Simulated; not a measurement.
# Sr2N, BLYP: a self-consistent calculation at fixed positions

Program: an electronic-structure code (development build), plane waves with its own PAW datasets. The cell matches entry 1535927 of the Crystallography Open Database, at 0.982 times its volume per atom.

## Input

Lengths are in Å, energies in eV and positions fractional. Keys for the starting density, mixing and convergence are left out.

```yaml
crystal:
  lattice:
    - [1.869902, 3.238764, 0.0]
    - [-1.869902, 3.238764, 0.0]
    - [-1.869902, 1.079585, 6.490799]
  atoms:
    - { symbol: Sr, position: [0.2639, 0.4722, 0.7917] }
    - { symbol: Sr, position: [0.7361, 0.5278, 0.2083] }
    - { symbol: "N", position: [0.0, 0.0, 0.0] }
kpoints:
  mp_grid: { grid: [6, 6, 3], shift: [0.0, 0.5, 0.0] }
magnetization:
  spin_polarized: false
scf:
  occupations: { method: fermi_dirac, width: 0.0111 }
  lower_state_search: "off"
hamiltonian:
  pseudopotentials: { kind: paw }
  xc: blyp
basis:
  ecutwfc: 420
```

## Result

- Free energy: -7500.3805 eV per cell, -2500.1268 eV per atom (its zero depends on the PAW datasets)
- Energy extrapolated to zero smearing: -7500.3799 eV per cell
- Valence electrons: 25
- k-points at the start of the run: 33
- Spin: not polarised

Electrons near each atom are the smooth valence density's integral over a sphere (radii in Å: Sr 1.40, N 1.02). The spheres may overlap, only waves up to 11 Å⁻¹ are summed, and the values aren't ionic charges.

| Atom | Electrons |
|---|---|
| Sr 1 | 8.18 |
| Sr 2 | 8.18 |
| N 3 | 4.78 |

Long-wave Fourier components of the smooth valence density, as its integral over the cell times exp(-iG·r), in electrons:

| h k l | d, Å | Re | Im |
|---|---|---|---|
| 0 0 1 | 6.491 | 9.09 | 0.00 |
| 0 0 2 | 3.245 | -4.86 | 0.00 |
| 0 1 1 | 3.195 | 2.99 | 0.00 |
| 1 1 0 | 3.195 | 2.98 | 0.00 |
| 1 0 0 | 3.195 | 2.98 | 0.00 |
| 0 1 0 | 3.073 | -5.80 | 0.00 |
| 1 1 1 | 3.073 | -5.80 | 0.00 |
| 1 0 -1 | 3.073 | -5.80 | 0.00 |
| 0 1 2 | 2.696 | 11.0 | 0.00 |
| 1 1 -1 | 2.696 | 11.0 | 0.00 |
| 1 0 1 | 2.696 | 11.0 | 0.00 |
| 0 1 -1 | 2.490 | -0.16 | 0.00 |
| 1 0 -2 | 2.490 | -0.17 | 0.00 |
| 1 1 2 | 2.490 | -0.17 | 0.00 |

This state isn't known to be the ground state.
